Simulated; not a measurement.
# Ru3In3Tm3, PBE: a self-consistent calculation at fixed positions

Program: an electronic-structure code (development build), plane waves with its own PAW datasets. The cell is a known structure type with other elements put in, then strained and with its atoms displaced. It was generated, and needn't be a real material.

## Input

Lengths are in Å, energies in eV and positions fractional. Keys for the starting density, mixing and convergence are left out.

```yaml
crystal:
  lattice:
    - [3.873732, 6.587901, 0.064414]
    - [-3.803679, 6.547455, 0.004064]
    - [0.030731, 0.020132, 3.959376]
  atoms:
    - { symbol: Ru, position: [0.037033, 0.996492, 0.568056] }
    - { symbol: In, position: [0.758235, 0.261999, 0.001487] }
    - { symbol: In, position: [0.253467, 0.981813, 0.04044] }
    - { symbol: In, position: [0.980347, 0.790081, 0.01303] }
    - { symbol: Tm, position: [0.363037, 0.633347, 0.458691] }
    - { symbol: Tm, position: [0.625524, 0.991868, 0.535568] }
    - { symbol: Tm, position: [0.945777, 0.43766, 0.545508] }
    - { symbol: Ru, position: [0.353525, 0.33114, 0.031582] }
    - { symbol: Ru, position: [0.648017, 0.654852, 0.03621] }
kpoints:
  mp_grid: { grid: [3, 3, 5], shift: [0.5, 0.0, 0.0] }
magnetization:
  spin_polarized: false
scf:
  occupations: { method: fermi_dirac }
  lower_state_search: "off"
hamiltonian:
  pseudopotentials: { kind: paw }
  xc: pbe
basis:
  ecutwfc: 420
```

## Result

- Free energy: -73163.4199 eV per cell, -8129.2689 eV per atom (its zero depends on the PAW datasets)
- Energy extrapolated to zero smearing: -73162.7925 eV per cell
- Valence electrons: 156
- k-points at the start of the run: 23
- Spin: not polarised

Electrons near each atom are the smooth valence density's integral over a sphere (radii in Å: Ru 1.40, In 1.40, Tm 1.40). The spheres may overlap, only waves up to 11 Å⁻¹ are summed, and the values aren't ionic charges.

| Atom | Electrons |
|---|---|
| Ru 1 | 15.45 |
| In 2 | 11.64 |
| In 3 | 11.73 |
| In 4 | 11.66 |
| Tm 5 | 21.01 |
| Tm 6 | 20.85 |
| Tm 7 | 20.89 |
| Ru 8 | 14.86 |
| Ru 9 | 15.12 |

Long-wave Fourier components of the smooth valence density, as its integral over the cell times exp(-iG·r), in electrons:

| h k l | d, Å | Re | Im |
|---|---|---|---|
| 1 0 0 | 6.658 | -0.33 | 4.12 |
| 0 1 0 | 6.597 | 0.14 | 9.26 |
| 1 1 0 | 6.567 | 7.36 | -4.35 |
| 0 0 1 | 3.959 | -12.5 | 1.22 |
| 1 -1 0 | 3.838 | -4.32 | 9.95 |
| 2 1 0 | 3.820 | 6.62 | -34.1 |
| 1 2 0 | 3.786 | 7.61 | 25.5 |
| 1 0 1 | 3.431 | -15.0 | 10.2 |
| 0 1 -1 | 3.407 | -7.75 | -13.8 |
| 1 1 1 | 3.406 | 0.68 | -4.59 |
| 0 1 1 | 3.382 | 3.76 | 0.04 |
| 1 1 -1 | 3.375 | 0.83 | 5.26 |
| 1 0 -1 | 3.375 | 1.46 | -12.2 |
| 2 0 0 | 3.329 | 5.48 | 8.84 |

This state isn't known to be the ground state.
